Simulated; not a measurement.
# BaSb3Al2, PBEsol: a self-consistent calculation at fixed positions

Program: an electronic-structure code (development build), plane waves with its own PAW datasets. The cell is a known structure type with other elements put in, then strained and with its atoms displaced. It was generated, and needn't be a real material.

## Input

Lengths are in Å, energies in eV and positions fractional. Keys for the starting density, mixing and convergence are left out.

```yaml
crystal:
  lattice:
    - [6.422385, -0.023046, 0.015577]
    - [-3.231151, 5.571379, -0.112553]
    - [0.010711, -0.083181, 4.380675]
  atoms:
    - { symbol: Ba, position: [0.039246, 0.006689, 0.025403] }
    - { symbol: Sb, position: [0.52756, 0.027745, 0.499769] }
    - { symbol: Sb, position: [0.514727, 0.496806, 0.50271] }
    - { symbol: Sb, position: [0.000172, 0.475851, 0.47264] }
    - { symbol: Al, position: [0.660655, 0.325747, 0.010066] }
    - { symbol: Al, position: [0.352067, 0.669765, 0.98576] }
kpoints:
  mp_grid: { grid: [3, 3, 4], shift: [0.5, 0.5, 0.0] }
magnetization:
  spin_polarized: false
scf:
  occupations: { method: cold, width: 0.1607 }
  lower_state_search: "off"
hamiltonian:
  pseudopotentials: { kind: paw }
  xc: pbesol
basis:
  ecutwfc: 420
```

## Result

- Free energy: -26136.6506 eV per cell, -4356.1084 eV per atom (its zero depends on the PAW datasets)
- Energy extrapolated to zero smearing: -26136.6539 eV per cell
- Valence electrons: 61
- k-points at the start of the run: 19
- Spin: not polarised

Electrons near each atom are the smooth valence density's integral over a sphere (radii in Å: Ba 1.40, Sb 1.40, Al 1.40). The spheres may overlap, only waves up to 11 Å⁻¹ are summed, and the values aren't ionic charges.

| Atom | Electrons |
|---|---|
| Ba 1 | 7.36 |
| Sb 2 | 13.21 |
| Sb 3 | 13.18 |
| Sb 4 | 13.18 |
| Al 5 | 2.12 |
| Al 6 | 1.96 |

Long-wave Fourier components of the smooth valence density, as its integral over the cell times exp(-iG·r), in electrons:

| h k l | d, Å | Re | Im |
|---|---|---|---|
| 1 -1 0 | 5.578 | -7.51 | -0.84 |
| 0 1 0 | 5.557 | -7.46 | -4.63 |
| 1 0 0 | 5.544 | -7.71 | 1.67 |
| 0 0 1 | 4.378 | -25.5 | -2.67 |
| 0 1 -1 | 3.504 | 13.8 | 2.41 |
| 1 -1 1 | 3.483 | 13.2 | -0.03 |
| 1 0 -1 | 3.461 | 13.1 | -1.06 |
| 1 0 1 | 3.411 | 12.8 | -6.06 |
| 1 -1 -1 | 3.406 | 12.9 | -2.35 |
| 0 1 1 | 3.378 | 12.6 | 3.92 |
| 1 -2 0 | 3.219 | -4.65 | -3.90 |
| 2 -1 0 | 3.211 | -4.66 | 0.02 |
| 1 1 0 | 3.199 | -3.98 | 0.00 |
| 2 -2 0 | 2.789 | 26.7 | -5.43 |

This state isn't known to be the ground state.
